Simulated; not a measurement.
# LiCoO2, a composed functional: a self-consistent calculation at fixed positions

Program: an electronic-structure code (development build), plane waves with its own PAW datasets. The cell matches entry 4505482 of the Crystallography Open Database, at 1.003 times its volume per atom.

## Input

Lengths are in Å, energies in eV and positions fractional. Keys for the starting density, mixing and convergence are left out.

```yaml
crystal:
  lattice:
    - [1.408949, 2.44037, 0.0]
    - [-1.408949, 2.44037, 0.0]
    - [0.0, -1.626914, 4.688693]
  atoms:
    - { symbol: Li, position: [0.0, 0.0, 0.0], spin: 0.0 }
    - { symbol: Co, position: [0.5, 0.5, 0.5], spin: 3.0 }
    - { symbol: O, position: [0.2397, 0.2397, 0.7191], spin: 0.0 }
    - { symbol: O, position: [0.7603, 0.7603, 0.2809], spin: 0.0 }
kpoints:
  mp_grid: { grid: [5, 5, 2], shift: [0, 0, 0] }
magnetization:
  spin_polarized: true
scf:
  occupations: { method: fermi_dirac, width: 0.0249 }
hamiltonian:
  pseudopotentials: { kind: paw }
  xc: { preset: r2scan0, exx: 0.173 }
basis:
  ecutwfc: 500
```

## Result

The hybrid ran on the mesh above. Its free energy and density were then corrected to a 7×7×4 mesh, by adding the change that an r2SCAN run showed between the two meshes.

- Free energy: -6473.4394 eV per cell, -1618.3598 eV per atom (its zero depends on the PAW datasets)
- Valence electrons: 32
- k-points at the start of the run: 18
- Spin: collinear, with every site's spin moment under 0.01 μB

Electrons near each atom are the smooth valence density's integral over a sphere (radii in Å: Li 1.40, Co 1.39, O 0.95). The spheres may overlap, only waves up to 11 Å⁻¹ are summed, and the values aren't ionic charges.

| Atom | Electrons |
|---|---|
| Li 1 | 3.39 |
| Co 2 | 17.79 |
| O 3 | 5.80 |
| O 4 | 5.80 |

Long-wave Fourier components of the smooth valence density, as its integral over the cell times exp(-iG·r), in electrons:

| h k l | d, Å | Re | Im |
|---|---|---|---|
| 0 0 1 | 4.689 | -14.4 | 0.00 |
| 1 1 -1 | 2.405 | -8.83 | 0.00 |
| 0 1 0 | 2.405 | -8.83 | 0.00 |
| 1 0 0 | 2.405 | -8.83 | 0.00 |
| 0 0 2 | 2.344 | 5.60 | 0.00 |
| 1 1 0 | 2.305 | 5.09 | 0.00 |
| 0 1 -1 | 2.305 | 5.09 | 0.00 |
| 1 0 -1 | 2.305 | 5.09 | 0.00 |
| 0 1 1 | 2.005 | 17.0 | 0.00 |
| 1 0 1 | 2.005 | 17.0 | 0.00 |
| 1 1 -2 | 2.005 | 17.0 | 0.00 |
| 0 1 -2 | 1.843 | -5.79 | 0.00 |
| 1 0 -2 | 1.843 | -5.79 | 0.00 |
| 1 1 1 | 1.843 | -5.79 | 0.00 |

This state isn't known to be the ground state. A hybrid can settle in a wrong state on a partly filled d or f shell, so these values are doubtful.
